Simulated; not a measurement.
# CdNd2, PBE: a self-consistent calculation at fixed positions

Program: an electronic-structure code (development build), plane waves with its own PAW datasets. The cell is a known structure type with other elements put in, then strained and with its atoms displaced. It was generated, and needn't be a real material.

## Input

Lengths are in Å, energies in eV and positions fractional. Keys for the starting density, mixing and convergence are left out.

```yaml
crystal:
  lattice:
    - [0.000899, 4.029135, -0.003777]
    - [4.03902, 0.000899, 0.001978]
    - [2.016442, 2.021737, -7.178107]
  atoms:
    - { symbol: Cd, position: [0.022944, 0.041871, 0.993278] }
    - { symbol: Nd, position: [0.372021, 0.372738, 0.259876] }
    - { symbol: Nd, position: [0.622967, 0.607778, 0.744618] }
kpoints:
  mp_grid: { grid: [5, 5, 3], shift: [0.0, 0.5, 0.5] }
magnetization:
  spin_polarized: false
scf:
  occupations: { method: fermi_dirac }
  lower_state_search: "off"
hamiltonian:
  pseudopotentials: { kind: paw }
  xc: pbe
basis:
  ecutwfc: 420
```

## Result

- Free energy: -22912.8630 eV per cell, -7637.6210 eV per atom (its zero depends on the PAW datasets)
- Energy extrapolated to zero smearing: -22912.1424 eV per cell
- Valence electrons: 48
- k-points at the start of the run: 38
- Spin: not polarised

Electrons near each atom are the smooth valence density's integral over a sphere (radii in Å: Cd 1.40, Nd 1.40). The spheres may overlap, only waves up to 11 Å⁻¹ are summed, and the values aren't ionic charges.

| Atom | Electrons |
|---|---|
| Cd 1 | 18.78 |
| Nd 2 | 11.44 |
| Nd 3 | 11.45 |

Long-wave Fourier components of the smooth valence density, as its integral over the cell times exp(-iG·r), in electrons:

| h k l | d, Å | Re | Im |
|---|---|---|---|
| 0 0 1 | 7.177 | 17.4 | 0.80 |
| 0 1 0 | 3.889 | 2.51 | -4.85 |
| 0 1 1 | 3.887 | 4.40 | -3.95 |
| 1 0 1 | 3.881 | 4.05 | -1.62 |
| 1 0 0 | 3.877 | 3.46 | -2.44 |
| 0 0 2 | 3.589 | -0.83 | 1.72 |
| 0 1 -1 | 3.088 | 22.5 | -3.42 |
| 0 1 2 | 3.085 | 24.2 | -2.09 |
| 1 0 2 | 3.085 | 24.0 | -0.95 |
| 1 0 -1 | 3.079 | 23.4 | -2.25 |
| 1 1 1 | 2.853 | 24.4 | -3.86 |
| 1 -1 0 | 2.852 | 25.2 | 0.98 |
| 1 -1 1 | 2.652 | 12.0 | 1.96 |
| 1 1 2 | 2.652 | 9.95 | -3.96 |

This state isn't known to be the ground state.
